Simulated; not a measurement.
# CsIO3, BLYP: a self-consistent calculation at fixed positions

Program: an electronic-structure code (development build), plane waves with its own PAW datasets. The cell matches entry 4002889 of the Crystallography Open Database, at 1.030 times its volume per atom.

## Input

Lengths are in Å, energies in eV and positions fractional. Keys for the starting density, mixing and convergence are left out.

```yaml
crystal:
  lattice:
    - [3.335687, 1.925862, 2.722718]
    - [-3.335687, 1.925862, 2.722718]
    - [0.0, -3.851724, 2.722718]
  atoms:
    - { symbol: Cs, position: [0.3119, 0.3119, 0.3119] }
    - { symbol: I, position: [0.8033, 0.8033, 0.8033] }
    - { symbol: O, position: [0.8117, 0.3986, 0.8117] }
    - { symbol: O, position: [0.8117, 0.8117, 0.3986] }
    - { symbol: O, position: [0.3986, 0.8117, 0.8117] }
kpoints:
  mp_grid: { grid: [4, 4, 4], shift: [0.5, 0.5, 0.5] }
magnetization:
  spin_polarized: false
scf:
  occupations: { method: fermi_dirac }
  lower_state_search: "off"
hamiltonian:
  pseudopotentials: { kind: paw }
  xc: blyp
basis:
  ecutwfc: 420
```

## Result

- Free energy: -14924.7492 eV per cell, -2984.9498 eV per atom (its zero depends on the PAW datasets)
- Energy extrapolated to zero smearing: -14924.7492 eV per cell
- Valence electrons: 44
- k-points at the start of the run: 10
- Spin: not polarised

Electrons near each atom are the smooth valence density's integral over a sphere (radii in Å: Cs 1.40, I 1.40, O 0.95). The spheres may overlap, only waves up to 11 Å⁻¹ are summed, and the values aren't ionic charges.

| Atom | Electrons |
|---|---|
| Cs 1 | 6.70 |
| I 2 | 15.44 |
| O 3 | 5.62 |
| O 4 | 5.62 |
| O 5 | 5.62 |

Long-wave Fourier components of the smooth valence density, as the integral over the cell of the density times exp(-iG·r), in electrons:

| h k l | d, Å | Re | Im |
|---|---|---|---|
| 0 0 1 | 4.717 | 1.88 | 13.9 |
| 0 1 0 | 4.717 | 1.88 | 13.9 |
| 1 0 0 | 4.717 | 1.88 | 13.9 |
| 0 1 -1 | 3.336 | 10.9 | 0.00 |
| 1 0 -1 | 3.336 | 10.9 | 0.00 |
| 1 -1 0 | 3.336 | 10.9 | 0.00 |
| 1 1 0 | 3.335 | -12.0 | 3.20 |
| 0 1 1 | 3.335 | -12.0 | 3.20 |
| 1 0 1 | 3.335 | -12.0 | 3.20 |
| 1 1 -1 | 2.724 | -3.97 | -2.72 |
| 1 -1 1 | 2.724 | -3.97 | -2.72 |
| 1 -1 -1 | 2.724 | -3.97 | 2.72 |
| 1 1 1 | 2.723 | 6.98 | -5.66 |
| 0 0 2 | 2.358 | -11.3 | 14.7 |

This state isn't known to be the ground state.
